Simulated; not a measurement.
# Bi4Tl4Se4, a composed functional: a self-consistent calculation at fixed positions

Program: an electronic-structure code (development build), plane waves with its own PAW datasets. The cell is a known structure type with other elements put in, then strained and with its atoms displaced. It was generated, and needn't be a real material.

## Input

Lengths are in Å, energies in eV and positions fractional. Keys for the starting density, mixing and convergence are left out.

```yaml
crystal:
  lattice:
    - [8.101688, 0.097027, -0.092344]
    - [0.047087, 4.079215, -0.010665]
    - [-0.112278, -0.026721, 10.02033]
  atoms:
    - { symbol: Bi, position: [0.868684, 0.223467, 0.379679] }
    - { symbol: Bi, position: [0.633818, 0.733781, 0.880345] }
    - { symbol: Bi, position: [0.364915, 0.257754, 0.124477] }
    - { symbol: Bi, position: [0.123435, 0.752582, 0.623135] }
    - { symbol: Tl, position: [0.035079, 0.733692, 0.178055] }
    - { symbol: Tl, position: [0.476357, 0.245331, 0.672372] }
    - { symbol: Tl, position: [0.505258, 0.733707, 0.331264] }
    - { symbol: Tl, position: [0.994997, 0.241618, 0.824955] }
    - { symbol: Se, position: [0.167246, 0.244235, 0.441641] }
    - { symbol: Se, position: [0.320779, 0.7429, 0.949588] }
    - { symbol: Se, position: [0.673864, 0.236811, 0.05642] }
    - { symbol: Se, position: [0.819611, 0.732813, 0.542399] }
kpoints:
  mp_grid: { grid: [3, 5, 2], shift: [0.0, 0.0, 0.0] }
magnetization:
  spin_polarized: false
scf:
  occupations: { method: fermi_dirac }
  lower_state_search: "off"
hamiltonian:
  pseudopotentials: { kind: paw }
  xc: { exchange: r2scan, correlation: pbe }
basis:
  ecutwfc: 500
```

## Result

- Free energy: -117372.0914 eV per cell, -9781.0076 eV per atom (its zero depends on the PAW datasets)
- Energy extrapolated to zero smearing: -117371.9853 eV per cell
- Valence electrons: 176
- k-points at the start of the run: 16
- Spin: not polarised

Electrons near each atom are the smooth valence density's integral over a sphere (radii in Å: Bi 1.40, Tl 1.40, Se 1.40). The spheres may overlap, only waves up to 11 Å⁻¹ are summed, and the values aren't ionic charges.

| Atom | Electrons |
|---|---|
| Bi 1 | 12.96 |
| Bi 2 | 12.86 |
| Bi 3 | 12.90 |
| Bi 4 | 12.90 |
| Tl 5 | 11.23 |
| Tl 6 | 11.23 |
| Tl 7 | 11.25 |
| Tl 8 | 11.25 |
| Se 9 | 15.21 |
| Se 10 | 15.16 |
| Se 11 | 15.15 |
| Se 12 | 15.23 |

Long-wave Fourier components of the smooth valence density, as its integral over the cell times exp(-iG·r), in electrons:

| h k l | d, Å | Re | Im |
|---|---|---|---|
| 0 0 1 | 10.018 | -1.00 | -2.10 |
| 1 0 0 | 8.098 | 1.18 | -2.83 |
| 1 0 -1 | 6.369 | -28.7 | -1.95 |
| 1 0 1 | 6.230 | -29.9 | -1.73 |
| 0 0 2 | 5.009 | 22.1 | 1.82 |
| 1 0 -2 | 4.304 | 5.65 | 1.75 |
| 1 0 2 | 4.218 | -6.44 | 5.24 |
| 0 1 0 | 4.078 | -1.20 | -0.02 |
| 2 0 0 | 4.049 | 1.48 | -3.02 |
| 2 0 -1 | 3.784 | -10.1 | -3.49 |
| 0 1 -1 | 3.784 | 11.8 | -0.05 |
| 0 1 1 | 3.771 | -13.6 | -0.52 |
| 2 0 1 | 3.725 | 4.83 | -0.60 |
| 1 1 0 | 3.677 | 1.95 | 0.19 |

This state isn't known to be the ground state.
